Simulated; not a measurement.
# B2La5N6, revPBE: a self-consistent calculation at fixed positions

Program: an electronic-structure code (development build), plane waves with its own PAW datasets. The cell is a slab in vacuum. It was generated, and needn't be a real material.

## Input

Lengths are in Å, energies in eV and positions fractional. Keys for the starting density, mixing and convergence are left out.

```yaml
crystal:
  lattice:
    - [9.347948, 0.0, 0.0]
    - [0.006448, 3.77986, 0.0]
    - [0.0, 0.0, 22.7124865]
  atoms:
    - { symbol: B, position: [0.699636, 0.636293, 0.52889932] }
    - { symbol: B, position: [0.555144, 0.648874, 0.59229889] }
    - { symbol: La, position: [0.475086, 0.143881, 0.49521158] }
    - { symbol: La, position: [0.801378, 0.148906, 0.62575652] }
    - { symbol: La, position: [0.875958, 0.135077, 0.4586961] }
    - { symbol: La, position: [0.194227, 0.661584, 0.3918876] }
    - { symbol: "N", position: [0.417387, 0.596952, 0.57161432] }
    - { symbol: "N", position: [0.867293, 0.642401, 0.54825463] }
    - { symbol: "N", position: [0.160227, 0.156438, 0.47531777] }
    - { symbol: "N", position: [0.919669, 0.654576, 0.37424348] }
    - { symbol: La, position: [0.139136, 0.630214, 0.55811851] }
    - { symbol: "N", position: [0.435648, 0.159395, 0.38077907] }
    - { symbol: "N", position: [0.6574, 0.653474, 0.46311959] }
kpoints:
  mp_grid: { grid: [2, 5, 1], shift: [0.0, 0.5, 0.0] }
magnetization:
  spin_polarized: false
scf:
  occupations: { method: gaussian, width: 0.0245 }
hamiltonian:
  pseudopotentials: { kind: paw }
  xc: revpbe
efield:
  axis: 3
  dipole_correction: true
  amplitude: -0.203
basis:
  ecutwfc: 420
```

## Result

- Free energy: -33911.9408 eV per cell, -2608.6108 eV per atom (its zero depends on the PAW datasets)
- Energy extrapolated to zero smearing: -33911.9370 eV per cell
- Valence electrons: 91
- k-points at the start of the run: 6
- Spin: not polarised

Electrons near each atom are the smooth valence density's integral over a sphere (radii in Å: B 1.15, La 1.40, N 1.02). The spheres may overlap, only waves up to 11 Å⁻¹ are summed, and the values aren't ionic charges.

| Atom | Electrons |
|---|---|
| B 1 | 3.34 |
| B 2 | 3.32 |
| La 3 | 8.24 |
| La 4 | 8.17 |
| La 5 | 8.17 |
| La 6 | 8.15 |
| N 7 | 5.00 |
| N 8 | 4.84 |
| N 9 | 4.63 |
| N 10 | 4.41 |
| La 11 | 8.20 |
| N 12 | 4.32 |
| N 13 | 4.79 |

Long-wave Fourier components of the smooth valence density, as the integral over the cell of the density times exp(-iG·r), in electrons:

| h k l | d, Å | Re | Im |
|---|---|---|---|
| 0 0 1 | 22.712 | -78.6 | -1.43 |
| 0 0 2 | 11.356 | 48.6 | 1.95 |
| 1 0 0 | 9.348 | 5.10 | 3.27 |
| 1 0 1 | 8.644 | -11.2 | -3.70 |
| 1 0 -1 | 8.644 | 4.28 | -1.08 |
| 0 0 3 | 7.571 | -16.4 | -0.75 |
| 1 0 2 | 7.217 | 9.44 | 3.07 |
| 1 0 -2 | 7.217 | -10.0 | -1.63 |
| 1 0 3 | 5.883 | -1.03 | -2.74 |
| 1 0 -3 | 5.883 | 8.23 | 2.53 |
| 0 0 4 | 5.678 | -4.32 | -1.91 |
| 1 0 4 | 4.853 | -8.90 | 3.24 |
| 1 0 -4 | 4.853 | -0.59 | -0.47 |
| 2 0 0 | 4.674 | -1.31 | 6.34 |

This state isn't known to be the ground state.
